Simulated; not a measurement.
# LaI2, PBE: a self-consistent calculation at fixed positions

Program: an electronic-structure code (development build), plane waves with its own PAW datasets. The cell is strained, with displaced atoms. It was generated, and needn't be a real material.

## Input

Lengths are in Å, energies in eV and positions fractional. Keys for the starting density, mixing and convergence are left out.

```yaml
crystal:
  lattice:
    - [0.051218, 3.92524, 0.001603]
    - [3.843076, 0.051218, -0.009399]
    - [1.963886, 1.985375, -6.85523]
  atoms:
    - { symbol: La, position: [0.001771, 0.929191, 0.028976] }
    - { symbol: I, position: [0.361228, 0.388042, 0.280754] }
    - { symbol: I, position: [0.638558, 0.584797, 0.730124] }
kpoints:
  mp_grid: { grid: [5, 5, 3], shift: [0.0, 0.5, 0.0] }
magnetization:
  spin_polarized: false
scf:
  occupations: { method: fermi_dirac }
  lower_state_search: "off"
hamiltonian:
  pseudopotentials: { kind: paw }
  xc: pbe
basis:
  ecutwfc: 420
```

## Result

- Free energy: -21279.8575 eV per cell, -7093.2858 eV per atom (its zero depends on the PAW datasets)
- Energy extrapolated to zero smearing: -21279.8378 eV per cell
- Valence electrons: 45
- k-points at the start of the run: 38
- Spin: not polarised

Electrons near each atom are the smooth valence density's integral over a sphere (radii in Å: La 1.40, I 1.40). The spheres may overlap, only waves up to 11 Å⁻¹ are summed, and the values aren't ionic charges.

| Atom | Electrons |
|---|---|
| La 1 | 8.26 |
| I 2 | 15.20 |
| I 3 | 15.13 |

Long-wave Fourier components of the smooth valence density, as its integral over the cell times exp(-iG·r), in electrons:

| h k l | d, Å | Re | Im |
|---|---|---|---|
| 0 0 1 | 6.851 | 3.81 | -1.39 |
| 1 0 0 | 3.773 | -9.96 | -0.07 |
| 1 0 1 | 3.772 | -10.3 | -0.55 |
| 0 1 1 | 3.704 | -5.34 | 0.88 |
| 0 1 0 | 3.695 | -14.5 | 0.69 |
| 0 0 2 | 3.426 | -16.6 | -0.37 |
| 1 0 -1 | 2.978 | 21.2 | 1.29 |
| 1 0 2 | 2.975 | 20.7 | -2.62 |
| 0 1 2 | 2.947 | 23.0 | 0.62 |
| 0 1 -1 | 2.933 | 16.8 | 3.88 |
| 1 1 1 | 2.782 | 21.6 | 1.80 |
| 1 -1 0 | 2.710 | 20.6 | -2.91 |
| 1 1 2 | 2.580 | -3.86 | 0.07 |
| 1 1 0 | 2.575 | 4.04 | 1.34 |

This state isn't known to be the ground state.
